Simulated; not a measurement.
# Ag2Sc2C4, PBE: a self-consistent calculation at fixed positions

Program: an electronic-structure code (development build), plane waves with its own PAW datasets. The cell is a known structure type with other elements put in, then strained and with its atoms displaced. It was generated, and needn't be a real material.

## Input

Lengths are in Å, energies in eV and positions fractional. Keys for the starting density, mixing and convergence are left out.

```yaml
crystal:
  lattice:
    - [1.594828, 2.809469, -0.01657]
    - [-1.609227, 2.817782, 0.006902]
    - [-0.089925, -0.021384, 12.16302]
  atoms:
    - { symbol: Ag, position: [0.292425, 0.413613, 0.232487] }
    - { symbol: Ag, position: [0.6706, 0.702222, 0.75795] }
    - { symbol: Sc, position: [0.065956, 0.960838, 0.000227] }
    - { symbol: Sc, position: [0.945493, 0.015961, 0.493974] }
    - { symbol: C, position: [0.323726, 0.37631, 0.08158] }
    - { symbol: C, position: [0.670047, 0.713568, 0.596956] }
    - { symbol: C, position: [0.335623, 0.339732, 0.416779] }
    - { symbol: C, position: [0.689847, 0.677576, 0.908776] }
kpoints:
  mp_grid: { grid: [6, 6, 2], shift: [0.5, 0.5, 0.5] }
magnetization:
  spin_polarized: false
scf:
  occupations: { method: fermi_dirac, width: 0.0478 }
hamiltonian:
  pseudopotentials: { kind: paw }
  xc: pbe
total_charge: -1
basis:
  ecutwfc: 420
```

## Result

- Free energy: -20432.4613 eV per cell, -2554.0577 eV per atom (its zero depends on the PAW datasets)
- Energy extrapolated to zero smearing: -20432.4397 eV per cell
- Valence electrons: 77
- k-points at the start of the run: 36
- Spin: not polarised

Electrons near each atom are the smooth valence density's integral over a sphere (radii in Å: Ag 1.40, Sc 1.40, C 1.06). The spheres may overlap, only waves up to 11 Å⁻¹ are summed, and the values aren't ionic charges.

| Atom | Electrons |
|---|---|
| Ag 1 | 18.42 |
| Ag 2 | 18.64 |
| Sc 3 | 10.69 |
| Sc 4 | 10.61 |
| C 5 | 4.00 |
| C 6 | 3.69 |
| C 7 | 3.75 |
| C 8 | 3.90 |

Long-wave Fourier components of the smooth valence density, as its integral over the cell times exp(-iG·r), in electrons:

| h k l | d, Å | Re | Im |
|---|---|---|---|
| 0 0 1 | 12.162 | 3.05 | 0.15 |
| 0 0 2 | 6.081 | -8.29 | -1.37 |
| 0 0 3 | 4.054 | -6.58 | -1.76 |
| 0 0 4 | 3.041 | 31.2 | 4.08 |
| 1 1 0 | 2.814 | -4.54 | 4.42 |
| 0 1 0 | 2.790 | -6.08 | 6.78 |
| 1 0 0 | 2.778 | -1.63 | -1.37 |
| 1 1 -1 | 2.743 | -23.5 | 4.40 |
| 1 1 1 | 2.739 | 22.9 | -7.71 |
| 0 1 1 | 2.726 | -23.1 | 8.88 |
| 1 0 -1 | 2.717 | 24.7 | -2.33 |
| 0 1 -1 | 2.713 | 18.6 | -4.66 |
| 1 0 1 | 2.700 | -25.5 | -7.69 |
| 1 1 -2 | 2.557 | 16.3 | -1.45 |

This state isn't known to be the ground state.
